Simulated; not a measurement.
# EuIrAl4Ge2, PBE: a self-consistent calculation at fixed positions

Program: an electronic-structure code (development build), plane waves with its own PAW datasets. The cell is a known structure type with other elements put in, then strained and with its atoms displaced. It was generated, and needn't be a real material.

## Input

Lengths are in Å, energies in eV and positions fractional. Keys for the starting density, mixing and convergence are left out.

```yaml
crystal:
  lattice:
    - [4.039924, -0.016084, 0.02174]
    - [-0.016084, 4.139001, 0.020752]
    - [0.042864, 0.040914, 8.153654]
  atoms:
    - { symbol: Eu, position: [0.955948, 0.061856, 0.529554] }
    - { symbol: Ir, position: [0.985613, 0.047664, 0.009072] }
    - { symbol: Al, position: [0.989587, 0.516765, 0.176223] }
    - { symbol: Al, position: [0.523164, 0.989223, 0.193837] }
    - { symbol: Al, position: [0.951482, 0.496145, 0.809256] }
    - { symbol: Al, position: [0.509423, 0.979498, 0.840817] }
    - { symbol: Ge, position: [0.4866, 0.470579, 0.371745] }
    - { symbol: Ge, position: [0.525803, 0.511984, 0.612438] }
kpoints:
  mp_grid: { grid: [5, 4, 3], shift: [0.0, 0.5, 0.5] }
magnetization:
  spin_polarized: false
scf:
  occupations: { method: fermi_dirac }
  lower_state_search: "off"
hamiltonian:
  pseudopotentials: { kind: paw }
  xc: pbe
basis:
  ecutwfc: 420
```

## Result

- Free energy: -31436.9383 eV per cell, -3929.6173 eV per atom (its zero depends on the PAW datasets)
- Energy extrapolated to zero smearing: -31436.5598 eV per cell
- Valence electrons: 74
- k-points at the start of the run: 30
- Spin: not polarised

Electrons near each atom are the smooth valence density's integral over a sphere (radii in Å: Eu 1.40, Ir 1.40, Al 1.40, Ge 1.40). The spheres may overlap, only waves up to 11 Å⁻¹ are summed, and the values aren't ionic charges.

| Atom | Electrons |
|---|---|
| Eu 1 | 14.98 |
| Ir 2 | 16.39 |
| Al 3 | 2.43 |
| Al 4 | 2.44 |
| Al 5 | 2.39 |
| Al 6 | 2.40 |
| Ge 7 | 13.78 |
| Ge 8 | 13.80 |

Long-wave Fourier components of the smooth valence density, as its integral over the cell times exp(-iG·r), in electrons:

| h k l | d, Å | Re | Im |
|---|---|---|---|
| 0 0 1 | 8.153 | -14.5 | 0.88 |
| 0 1 0 | 4.139 | 1.11 | -9.40 |
| 0 0 2 | 4.077 | 22.2 | -5.65 |
| 1 0 0 | 4.040 | 1.89 | 6.08 |
| 0 1 1 | 3.706 | 15.4 | 3.45 |
| 0 1 -1 | 3.675 | 17.9 | -0.20 |
| 1 0 1 | 3.635 | 14.0 | -0.17 |
| 1 0 -1 | 3.604 | 18.8 | -4.71 |
| 0 1 2 | 2.919 | 17.1 | -10.1 |
| 1 -1 0 | 2.902 | 33.4 | 7.71 |
| 0 1 -2 | 2.890 | 15.2 | -2.03 |
| 1 0 2 | 2.885 | 19.9 | -1.41 |
| 1 1 0 | 2.880 | 35.2 | -2.84 |
| 1 0 -2 | 2.854 | 13.1 | 8.01 |

This state isn't known to be the ground state.
